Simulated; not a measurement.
# Yb3Pd3Tl3, PBE: a self-consistent calculation at fixed positions

Program: an electronic-structure code (development build), plane waves with its own PAW datasets. The cell is disordered. It was generated, and needn't be a real material.

## Input

Lengths are in Å, energies in eV and positions fractional. Keys for the starting density, mixing and convergence are left out.

```yaml
crystal:
  lattice:
    - [6.588619, -0.163796, -1.702733]
    - [-0.166703, 5.531435, -0.243309]
    - [-0.551979, -0.270852, 5.722845]
  atoms:
    - { symbol: Yb, position: [0.946292, 0.629488, 0.309701] }
    - { symbol: Yb, position: [0.598276, 0.32813, 0.475827] }
    - { symbol: Yb, position: [0.436007, 0.478197, 0.923419] }
    - { symbol: Pd, position: [0.019854, 0.229951, 0.777471] }
    - { symbol: Pd, position: [0.380007, 0.941661, 0.716495] }
    - { symbol: Pd, position: [0.136146, 0.825354, 0.974778] }
    - { symbol: Tl, position: [0.740329, 0.845123, 0.645861] }
    - { symbol: Tl, position: [0.151064, 0.168475, 0.338463] }
    - { symbol: Tl, position: [0.736484, 0.093572, 0.083563] }
kpoints:
  mp_grid: { grid: [3, 3, 4], shift: [0.0, 0.0, 0.5] }
magnetization:
  spin_polarized: false
scf:
  occupations: { method: fermi_dirac }
  lower_state_search: "off"
hamiltonian:
  pseudopotentials: { kind: paw }
  xc: pbe
basis:
  ecutwfc: 420
```

## Result

- Free energy: -96636.1863 eV per cell, -10737.3540 eV per atom (its zero depends on the PAW datasets)
- Energy extrapolated to zero smearing: -96636.0110 eV per cell
- Valence electrons: 165
- k-points at the start of the run: 18
- Spin: not polarised

Electrons near each atom are the smooth valence density's integral over a sphere (radii in Å: Yb 1.40, Pd 1.40, Tl 1.40). The spheres may overlap, only waves up to 11 Å⁻¹ are summed, and the values aren't ionic charges.

| Atom | Electrons |
|---|---|
| Yb 1 | 22.09 |
| Yb 2 | 22.20 |
| Yb 3 | 22.12 |
| Pd 4 | 17.28 |
| Pd 5 | 17.40 |
| Pd 6 | 17.33 |
| Tl 7 | 11.59 |
| Tl 8 | 11.56 |
| Tl 9 | 11.60 |

Long-wave Fourier components of the smooth valence density, as its integral over the cell times exp(-iG·r), in electrons:

| h k l | d, Å | Re | Im |
|---|---|---|---|
| 1 0 0 | 6.382 | 2.68 | -1.09 |
| 0 1 0 | 5.502 | -1.33 | -8.38 |
| 0 0 1 | 5.380 | 2.22 | 14.4 |
| 1 0 -1 | 5.066 | -11.7 | -0.38 |
| 1 -1 0 | 4.335 | 3.91 | -22.9 |
| 0 1 -1 | 4.074 | -1.42 | -3.50 |
| 1 1 0 | 4.017 | 16.7 | 7.83 |
| 1 1 -1 | 3.806 | 4.71 | -2.99 |
| 0 1 1 | 3.653 | 5.38 | 29.0 |
| 1 -1 -1 | 3.652 | 32.1 | 14.6 |
| 1 0 1 | 3.552 | 17.9 | -41.7 |
| 2 0 -1 | 3.288 | 11.2 | 6.50 |
| 2 0 0 | 3.191 | 24.6 | -5.19 |
| 1 -1 1 | 3.154 | -18.1 | 26.0 |

This state isn't known to be the ground state.
